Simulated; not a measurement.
# Au2Li4Sb, r2SCAN: a self-consistent calculation at fixed positions

Program: an electronic-structure code (development build), plane waves with its own PAW datasets. The cell is a crystal's, with a point defect. It was generated, and needn't be a real material.

## Input

Lengths are in Å, energies in eV and positions fractional. Keys for the starting density, mixing and convergence are left out.

```yaml
crystal:
  lattice:
    - [-3.16462, 0.006789, 3.173283]
    - [3.161904, -0.002333, 3.170567]
    - [-0.009122, 6.344162, 0.004456]
  atoms:
    - { symbol: Au, position: [0.078614, 0.491635, 0.743421] }
    - { symbol: Au, position: [0.51146, 0.964215, 0.232338] }
    - { symbol: Li, position: [0.978246, 0.001937, 0.550603] }
    - { symbol: Li, position: [0.461862, 0.506562, 0.949333] }
    - { symbol: Sb, position: [0.549015, 0.43524, 0.503143] }
    - { symbol: Li, position: [0.025109, 0.596861, 0.234224] }
    - { symbol: Li, position: [0.494959, 0.994916, 0.753815] }
kpoints:
  mp_grid: { grid: [4, 4, 3], shift: [0.0, 0.0, 0.5] }
magnetization:
  spin_polarized: false
scf:
  occupations: { method: fermi_dirac, width: 0.0264 }
  lower_state_search: "off"
hamiltonian:
  pseudopotentials: { kind: paw }
  xc: r2scan
basis:
  ecutwfc: 500
```

## Result

- Free energy: -33648.3854 eV per cell, -4806.9122 eV per atom (its zero depends on the PAW datasets)
- Energy extrapolated to zero smearing: -33648.3828 eV per cell
- Valence electrons: 65
- k-points at the start of the run: 26
- Spin: not polarised

Electrons near each atom are the smooth valence density's integral over a sphere (radii in Å: Au 1.40, Li 1.40, Sb 1.40). The spheres may overlap, only waves up to 11 Å⁻¹ are summed, and the values aren't ionic charges.

| Atom | Electrons |
|---|---|
| Au 1 | 18.01 |
| Au 2 | 17.86 |
| Li 3 | 2.81 |
| Li 4 | 3.21 |
| Sb 5 | 13.30 |
| Li 6 | 2.59 |
| Li 7 | 2.76 |

Long-wave Fourier components of the smooth valence density, as its integral over the cell times exp(-iG·r), in electrons:

| h k l | d, Å | Re | Im |
|---|---|---|---|
| 0 0 1 | 6.344 | -11.4 | 1.98 |
| 1 0 0 | 4.481 | -12.8 | -3.28 |
| 0 1 0 | 4.478 | -10.5 | -0.54 |
| 1 0 1 | 3.666 | 11.4 | 17.8 |
| 0 1 -1 | 3.660 | 2.62 | 28.1 |
| 0 1 1 | 3.656 | 12.4 | -18.6 |
| 1 0 -1 | 3.655 | -3.02 | -24.9 |
| 0 0 2 | 3.172 | -15.5 | -4.37 |
| 1 1 0 | 3.172 | -13.5 | 6.10 |
| 1 -1 0 | 3.163 | -15.1 | 3.93 |
| 1 1 1 | 2.839 | -14.7 | 0.70 |
| 1 1 -1 | 2.836 | -3.96 | -2.67 |
| 1 -1 1 | 2.834 | -10.8 | 7.92 |
| 1 -1 -1 | 2.828 | -3.90 | 3.67 |

This state isn't known to be the ground state.
